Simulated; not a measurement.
# GeF6Rb2, PBEsol: a self-consistent calculation at fixed positions

Program: an electronic-structure code (development build), plane waves with its own PAW datasets. The cell is a known structure type with other elements put in, at an estimated volume, with no exact symmetry. It was generated, and needn't be a real material.

## Input

Lengths are in Å, energies in eV and positions fractional. Keys for the starting density, mixing and convergence are left out.

```yaml
crystal:
  lattice:
    - [3.11043532, 5.35930155, -0.02659688]
    - [-2.86769449, 5.2191555, -0.05696933]
    - [0.02391089, -0.03798225, 4.91376985]
  atoms:
    - { symbol: Ge, position: [0.977978, 0.014631, 0.997042] }
    - { symbol: F, position: [0.314154, 0.833623, 0.219822] }
    - { symbol: F, position: [0.869709, 0.275785, 0.175736] }
    - { symbol: F, position: [0.852657, 0.844047, 0.244978] }
    - { symbol: F, position: [0.158307, 0.126285, 0.802947] }
    - { symbol: F, position: [0.212329, 0.660507, 0.758403] }
    - { symbol: F, position: [0.691253, 0.1723, 0.764654] }
    - { symbol: Rb, position: [0.284932, 0.35542, 0.272178] }
    - { symbol: Rb, position: [0.66209, 0.673886, 0.69928] }
kpoints:
  mp_grid: { grid: [4, 4, 4], shift: [0.0, 0.5, 0.0] }
magnetization:
  spin_polarized: false
scf:
  occupations: { method: fermi_dirac }
  lower_state_search: "off"
hamiltonian:
  pseudopotentials: { kind: paw }
  xc: pbesol
basis:
  ecutwfc: 420
```

## Result

- Free energy: -15496.1231 eV per cell, -1721.7915 eV per atom (its zero depends on the PAW datasets)
- Energy extrapolated to zero smearing: -15496.1231 eV per cell
- Valence electrons: 74
- k-points at the start of the run: 32
- Spin: not polarised

Electrons near each atom are the smooth valence density's integral over a sphere (radii in Å: Ge 1.40, F 0.96, Rb 1.40). The spheres may overlap, only waves up to 11 Å⁻¹ are summed, and the values aren't ionic charges.

| Atom | Electrons |
|---|---|
| Ge 1 | 14.63 |
| F 2 | 6.65 |
| F 3 | 6.88 |
| F 4 | 6.64 |
| F 5 | 6.71 |
| F 6 | 6.62 |
| F 7 | 6.66 |
| Rb 8 | 7.46 |
| Rb 9 | 7.45 |

Long-wave Fourier components of the smooth valence density, as its integral over the cell times exp(-iG·r), in electrons:

| h k l | d, Å | Re | Im |
|---|---|---|---|
| 1 0 0 | 5.307 | 15.2 | -1.18 |
| 1 1 0 | 5.284 | 17.3 | -1.02 |
| 0 1 0 | 5.099 | 14.6 | -0.54 |
| 0 0 1 | 4.913 | 16.0 | 0.40 |
| 1 1 -1 | 3.627 | 12.3 | -5.77 |
| 1 0 1 | 3.608 | 12.6 | -3.42 |
| 1 0 -1 | 3.603 | 14.4 | 4.16 |
| 1 1 1 | 3.570 | 15.3 | 0.11 |
| 0 1 -1 | 3.568 | 12.2 | -4.09 |
| 0 1 1 | 3.509 | 13.7 | -5.70 |
| 2 1 0 | 3.098 | 6.74 | 0.69 |
| 1 -1 0 | 2.987 | 7.22 | 7.65 |
| 1 2 0 | 2.975 | 8.29 | -4.15 |
| 2 0 0 | 2.653 | -12.0 | 4.02 |

This state isn't known to be the ground state.
